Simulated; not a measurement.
# KF, PBE0: a self-consistent calculation at fixed positions

Program: an electronic-structure code (development build), plane waves with its own PAW datasets. The cell is a known structure type with other elements put in, then strained and with its atoms displaced. It was generated, and needn't be a real material.

## Input

Lengths are in Å, energies in eV and positions fractional. Keys for the starting density, mixing and convergence are left out.

```yaml
crystal:
  lattice:
    - [0.024497, 2.645573, 2.629943]
    - [2.768738, -0.001066, 2.655506]
    - [2.795673, 2.698071, -0.028001]
  atoms:
    - { symbol: K, position: [0.039572, 0.955358, 0.025542] }
    - { symbol: F, position: [0.475701, 0.473547, 0.532637] }
kpoints:
  mp_grid: { grid: [4, 4, 3], shift: [0, 0, 0] }
magnetization:
  spin_polarized: false
scf:
  occupations: { method: fermi_dirac }
hamiltonian:
  pseudopotentials: { kind: paw }
  xc: pbe0
basis:
  ecutwfc: 420
```

## Result

The hybrid ran on the mesh above. Its free energy and density were then corrected to a 6×6×6 mesh, by adding the change that a PBE run showed between the two meshes.

- Free energy: -2349.7968 eV per cell, -1174.8984 eV per atom (its zero depends on the PAW datasets)
- Valence electrons: 16
- k-points at the start of the run: 26
- Spin: not polarised

Electrons near each atom are the smooth valence density's integral over a sphere (radii in Å: K 1.40, F 0.96). The spheres may overlap, only waves up to 11 Å⁻¹ are summed, and the values aren't ionic charges.

| Atom | Electrons |
|---|---|
| K 1 | 7.86 |
| F 2 | 6.73 |

Long-wave Fourier components of the smooth valence density, as its integral over the cell times exp(-iG·r), in electrons:

| h k l | d, Å | Re | Im |
|---|---|---|---|
| 0 0 1 | 3.157 | -0.42 | 0.33 |
| 0 1 0 | 3.117 | -0.61 | 0.51 |
| 1 1 1 | 3.112 | -0.49 | -1.32 |
| 1 0 0 | 3.076 | -0.59 | -2.14 |
| 0 1 1 | 2.770 | 10.0 | 0.35 |
| 1 0 1 | 2.672 | 9.39 | -2.07 |
| 1 1 0 | 2.656 | 9.45 | 1.78 |
| 1 1 2 | 1.941 | 6.49 | -1.14 |
| 1 0 -1 | 1.918 | 6.24 | 1.09 |
| 1 2 1 | 1.917 | 6.30 | 1.46 |
| 1 -1 0 | 1.905 | 6.06 | -1.39 |
| 0 1 -1 | 1.903 | 5.90 | 2.49 |
| 2 1 1 | 1.865 | 5.89 | 0.04 |
| 0 1 2 | 1.670 | -1.10 | 0.68 |

This state isn't known to be the ground state.
